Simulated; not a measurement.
# Pt4As8, PBE: a self-consistent calculation at fixed positions

Program: an electronic-structure code (development build), plane waves with its own PAW datasets. The cell is strained, with displaced atoms. It was generated, and needn't be a real material.

## Input

Lengths are in Å, energies in eV and positions fractional. Keys for the starting density, mixing and convergence are left out.

```yaml
crystal:
  lattice:
    - [6.010759, 0.062346, -0.017694]
    - [0.062346, 5.725159, 0.060585]
    - [-0.017694, 0.060585, 5.696464]
  atoms:
    - { symbol: Pt, position: [0.997702, 0.00203, 0.995722] }
    - { symbol: Pt, position: [0.499421, 0.994797, 0.501258] }
    - { symbol: Pt, position: [0.498058, 0.501716, 0.00158] }
    - { symbol: Pt, position: [0.012513, 0.490911, 0.497695] }
    - { symbol: As, position: [0.385653, 0.377104, 0.389998] }
    - { symbol: As, position: [0.123311, 0.627378, 0.89084] }
    - { symbol: As, position: [0.885192, 0.115754, 0.616981] }
    - { symbol: As, position: [0.626493, 0.88231, 0.115249] }
    - { symbol: As, position: [0.61953, 0.622766, 0.622592] }
    - { symbol: As, position: [0.891217, 0.37518, 0.115886] }
    - { symbol: As, position: [0.11572, 0.880005, 0.384706] }
    - { symbol: As, position: [0.37852, 0.12115, 0.88461] }
kpoints:
  mp_grid: { grid: [3, 3, 3], shift: [0.0, 0.5, 0.0] }
magnetization:
  spin_polarized: false
scf:
  occupations: { method: fermi_dirac }
  lower_state_search: "off"
hamiltonian:
  pseudopotentials: { kind: paw }
  xc: pbe
basis:
  ecutwfc: 420
```

## Result

- Free energy: -88944.8149 eV per cell, -7412.0679 eV per atom (its zero depends on the PAW datasets)
- Energy extrapolated to zero smearing: -88944.8108 eV per cell
- Valence electrons: 192
- k-points at the start of the run: 14
- Spin: not polarised

Electrons near each atom are the smooth valence density's integral over a sphere (radii in Å: Pt 1.40, As 1.40). The spheres may overlap, only waves up to 11 Å⁻¹ are summed, and the values aren't ionic charges.

| Atom | Electrons |
|---|---|
| Pt 1 | 17.61 |
| Pt 2 | 17.51 |
| Pt 3 | 17.47 |
| Pt 4 | 17.46 |
| As 5 | 14.56 |
| As 6 | 14.53 |
| As 7 | 14.58 |
| As 8 | 14.49 |
| As 9 | 14.53 |
| As 10 | 14.53 |
| As 11 | 14.51 |
| As 12 | 14.47 |

Long-wave Fourier components of the smooth valence density, as its integral over the cell times exp(-iG·r), in electrons:

| h k l | d, Å | Re | Im |
|---|---|---|---|
| 1 0 0 | 6.010 | 1.01 | -1.60 |
| 0 1 0 | 5.723 | 1.30 | -0.22 |
| 0 0 1 | 5.695 | 0.47 | 0.62 |
| 1 1 0 | 4.189 | 0.38 | 0.76 |
| 1 0 -1 | 4.147 | 0.51 | 1.80 |
| 1 0 1 | 4.121 | 0.84 | -0.15 |
| 1 -1 0 | 4.101 | 1.68 | 3.37 |
| 0 1 1 | 4.081 | -0.71 | 1.46 |
| 0 1 -1 | 3.995 | 0.52 | -0.04 |
| 1 1 1 | 3.393 | 14.9 | 1.20 |
| 1 -1 -1 | 3.359 | 12.5 | -1.77 |
| 1 1 -1 | 3.357 | 12.7 | -0.67 |
| 1 -1 1 | 3.297 | 12.9 | 1.04 |
| 2 0 0 | 3.005 | 50.4 | -1.34 |

This state isn't known to be the ground state.
